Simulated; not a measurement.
# Pb2I4, PBE with spin-orbit coupling: a self-consistent calculation at fixed positions

Program: an electronic-structure code (development build), plane waves with its own PAW datasets. The cell is strained, with displaced atoms. It was generated, and needn't be a real material.

## Input

Lengths are in Å, energies in eV and positions fractional. Keys for the starting density, mixing and convergence are left out.

```yaml
crystal:
  lattice:
    - [4.597013, -0.003482, -0.036696]
    - [-2.301522, 3.926119, -0.015249]
    - [-2.411909, 1.191037, 13.998198]
  atoms:
    - { symbol: Pb, position: [0.006214, 0.990534, 0.999671] }
    - { symbol: Pb, position: [0.515914, 0.489891, 0.49869] }
    - { symbol: I, position: [0.146933, 0.858757, 0.377936] }
    - { symbol: I, position: [0.831195, 0.097285, 0.638886] }
    - { symbol: I, position: [0.281989, 0.739017, 0.868969] }
    - { symbol: I, position: [0.690241, 0.272535, 0.134995] }
kpoints:
  mp_grid: { grid: [5, 5, 2], shift: [0.0, 0.0, 0.0] }
magnetization:
  noncollinear: true
  spin_orbit: true
scf:
  occupations: { method: fermi_dirac }
hamiltonian:
  pseudopotentials: { kind: paw_fr }
  xc: pbe
basis:
  ecutwfc: 420
```

## Result

- Free energy: -53957.3346 eV per cell, -8992.8891 eV per atom (its zero depends on the PAW datasets)
- Energy extrapolated to zero smearing: -53957.3345 eV per cell
- Valence electrons: 96
- k-points at the start of the run: 26
- Spin: spinor wavefunctions, with every site's spin moment under 0.01 μB

Electrons near each atom are the smooth valence density's integral over a sphere (radii in Å: Pb 1.40, I 1.40). The spheres may overlap, only waves up to 11 Å⁻¹ are summed, and the values aren't ionic charges.

| Atom | Electrons |
|---|---|
| Pb 1 | 11.87 |
| Pb 2 | 11.88 |
| I 3 | 15.10 |
| I 4 | 15.08 |
| I 5 | 15.08 |
| I 6 | 15.08 |

Long-wave Fourier components of the smooth valence density, as its integral over the cell times exp(-iG·r), in electrons:

| h k l | d, Å | Re | Im |
|---|---|---|---|
| 0 0 1 | 13.988 | -0.36 | 0.84 |
| 0 0 2 | 6.994 | 19.0 | 0.48 |
| 0 0 3 | 4.663 | -1.03 | -2.64 |
| 1 -1 -1 | 3.954 | 12.5 | -0.78 |
| 1 0 0 | 3.938 | 6.47 | 0.90 |
| 0 1 0 | 3.913 | 15.2 | 2.51 |
| 1 0 -1 | 3.910 | 2.33 | -2.86 |
| 1 -1 0 | 3.896 | -8.21 | -4.89 |
| 0 1 1 | 3.845 | -1.30 | 2.17 |
| 1 -1 -2 | 3.719 | 5.76 | -1.66 |
| 0 1 -1 | 3.696 | 10.4 | -3.86 |
| 1 0 1 | 3.680 | 6.74 | -0.58 |
| 1 0 -2 | 3.615 | -41.5 | -5.33 |
| 1 -1 1 | 3.581 | -34.7 | -0.13 |

This state isn't known to be the ground state.
